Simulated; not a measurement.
# Th12Ge8, r2SCAN: a self-consistent calculation at fixed positions

Program: an electronic-structure code (development build), plane waves with its own PAW datasets. The cell is strained, with displaced atoms. It was generated, and needn't be a real material.

## Input

Lengths are in Å, energies in eV and positions fractional. Keys for the starting density, mixing and convergence are left out.

```yaml
crystal:
  lattice:
    - [7.937788, -0.027365, 0.007479]
    - [-0.02342, 7.747358, 4.170079]
    - [0.00789, 0.091453, 8.16678]
  atoms:
    - { symbol: Th, position: [0.001003, 0.023409, 0.001999] }
    - { symbol: Th, position: [0.9917, 0.971678, 0.521772] }
    - { symbol: Th, position: [0.515789, 0.4976, 0.263423] }
    - { symbol: Th, position: [0.502994, 0.517517, 0.724647] }
    - { symbol: Th, position: [0.175479, 0.711286, 0.39797] }
    - { symbol: Th, position: [0.19952, 0.620103, 0.941215] }
    - { symbol: Th, position: [0.314758, 0.190711, 0.152153] }
    - { symbol: Th, position: [0.296888, 0.191968, 0.652483] }
    - { symbol: Th, position: [0.822298, 0.327457, 0.101701] }
    - { symbol: Th, position: [0.809248, 0.319054, 0.603239] }
    - { symbol: Th, position: [0.68751, 0.797759, 0.345016] }
    - { symbol: Th, position: [0.682149, 0.828687, 0.810668] }
    - { symbol: Ge, position: [0.392913, 0.892306, 0.063666] }
    - { symbol: Ge, position: [0.364455, 0.89674, 0.551734] }
    - { symbol: Ge, position: [0.09824, 0.376878, 0.285735] }
    - { symbol: Ge, position: [0.085638, 0.375655, 0.810011] }
    - { symbol: Ge, position: [0.605471, 0.09125, 0.450122] }
    - { symbol: Ge, position: [0.601363, 0.112741, 0.955403] }
    - { symbol: Ge, position: [0.89649, 0.588371, 0.222602] }
    - { symbol: Ge, position: [0.861101, 0.622183, 0.726517] }
kpoints:
  mp_grid: { grid: [3, 3, 3], shift: [0.5, 0.0, 0.0] }
magnetization:
  spin_polarized: false
scf:
  occupations: { method: gaussian, width: 0.0977 }
  lower_state_search: "off"
hamiltonian:
  pseudopotentials: { kind: paw }
  xc: r2scan
basis:
  ecutwfc: 500
```

## Result

- Free energy: -193367.4818 eV per cell, -9668.3741 eV per atom (its zero depends on the PAW datasets)
- Energy extrapolated to zero smearing: -193367.4481 eV per cell
- Valence electrons: 256
- k-points at the start of the run: 14
- Spin: not polarised

Electrons near each atom are the smooth valence density's integral over a sphere (radii in Å: Th 1.40, Ge 1.40). The spheres may overlap, only waves up to 11 Å⁻¹ are summed, and the values aren't ionic charges.

| Atom | Electrons |
|---|---|
| Th 1 | 8.66 |
| Th 2 | 8.69 |
| Th 3 | 8.66 |
| Th 4 | 8.70 |
| Th 5 | 8.60 |
| Th 6 | 8.66 |
| Th 7 | 8.66 |
| Th 8 | 8.60 |
| Th 9 | 8.66 |
| Th 10 | 8.62 |
| Th 11 | 8.66 |
| Th 12 | 8.67 |
| Ge 13 | 13.23 |
| Ge 14 | 13.29 |
| Ge 15 | 13.48 |
| Ge 16 | 13.37 |
| Ge 17 | 13.29 |
| Ge 18 | 13.24 |
| Ge 19 | 13.34 |
| Ge 20 | 13.45 |

Long-wave Fourier components of the smooth valence density, as its integral over the cell times exp(-iG·r), in electrons:

| h k l | d, Å | Re | Im |
|---|---|---|---|
| 1 0 0 | 7.938 | 1.92 | 2.64 |
| 0 1 0 | 7.700 | -1.49 | -2.28 |
| 0 1 1 | 7.282 | -5.67 | -6.41 |
| 0 0 1 | 7.148 | -0.82 | -1.96 |
| 1 -1 0 | 5.546 | -32.9 | 0.32 |
| 1 1 0 | 5.508 | -39.0 | -9.55 |
| 1 -1 -1 | 5.370 | -2.65 | -0.26 |
| 1 1 1 | 5.362 | -4.87 | 0.70 |
| 1 0 1 | 5.325 | -1.66 | -3.61 |
| 1 0 -1 | 5.298 | 7.13 | -1.99 |
| 0 2 1 | 4.391 | 5.83 | -7.97 |
| 0 1 -1 | 4.303 | -4.25 | -9.48 |
| 0 1 2 | 4.083 | 63.2 | -7.60 |
| 2 0 0 | 3.969 | 6.99 | 0.24 |

This state isn't known to be the ground state.
